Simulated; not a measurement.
# CuSmO2, PBE: a self-consistent calculation at fixed positions

Program: an electronic-structure code (development build), plane waves with its own PAW datasets. The cell is strained, with displaced atoms. It was generated, and needn't be a real material.

## Input

Lengths are in Å, energies in eV and positions fractional. Keys for the starting density, mixing and convergence are left out.

```yaml
crystal:
  lattice:
    - [1.718676, 3.19497, 0.01021]
    - [-1.751452, 3.213893, -0.031529]
    - [0.075853, -2.155435, 5.826526]
  atoms:
    - { symbol: Cu, position: [0.992565, 0.98302, 0.001049] }
    - { symbol: Sm, position: [0.5224, 0.498585, 0.515409] }
    - { symbol: O, position: [0.073347, 0.127553, 0.327284] }
    - { symbol: O, position: [0.869965, 0.900246, 0.661054] }
kpoints:
  mp_grid: { grid: [6, 6, 3], shift: [0.5, 0.5, 0.0] }
magnetization:
  spin_polarized: false
scf:
  occupations: { method: fermi_dirac }
  lower_state_search: "off"
hamiltonian:
  pseudopotentials: { kind: paw }
  xc: pbe
basis:
  ecutwfc: 420
```

## Result

- Free energy: -16003.5921 eV per cell, -4000.8980 eV per atom (its zero depends on the PAW datasets)
- Energy extrapolated to zero smearing: -16003.2560 eV per cell
- Valence electrons: 47
- k-points at the start of the run: 54
- Spin: not polarised

Electrons near each atom are the smooth valence density's integral over a sphere (radii in Å: Cu 1.40, Sm 1.40, O 0.95). The spheres may overlap, only waves up to 11 Å⁻¹ are summed, and the values aren't ionic charges.

| Atom | Electrons |
|---|---|
| Cu 1 | 18.53 |
| Sm 2 | 13.96 |
| O 3 | 5.68 |
| O 4 | 5.72 |

Long-wave Fourier components of the smooth valence density, as its integral over the cell times exp(-iG·r), in electrons:

| h k l | d, Å | Re | Im |
|---|---|---|---|
| 0 0 1 | 5.818 | -1.21 | 0.93 |
| 1 1 -1 | 3.155 | 12.4 | 3.05 |
| 0 1 0 | 3.006 | 12.6 | 0.88 |
| 1 1 0 | 3.002 | 24.9 | 1.25 |
| 1 0 0 | 3.001 | 13.0 | 3.19 |
| 0 1 -1 | 2.913 | 24.3 | 2.29 |
| 0 0 2 | 2.909 | 18.3 | -2.16 |
| 1 0 -1 | 2.854 | 23.4 | 0.55 |
| 1 1 -2 | 2.591 | 13.0 | 2.57 |
| 1 0 1 | 2.513 | 13.2 | -2.70 |
| 0 1 1 | 2.481 | 12.8 | 1.07 |
| 1 1 1 | 2.353 | -0.78 | 2.50 |
| 0 1 -2 | 2.330 | -0.57 | 1.31 |
| 1 0 -2 | 2.272 | -0.26 | -0.30 |

This state isn't known to be the ground state.
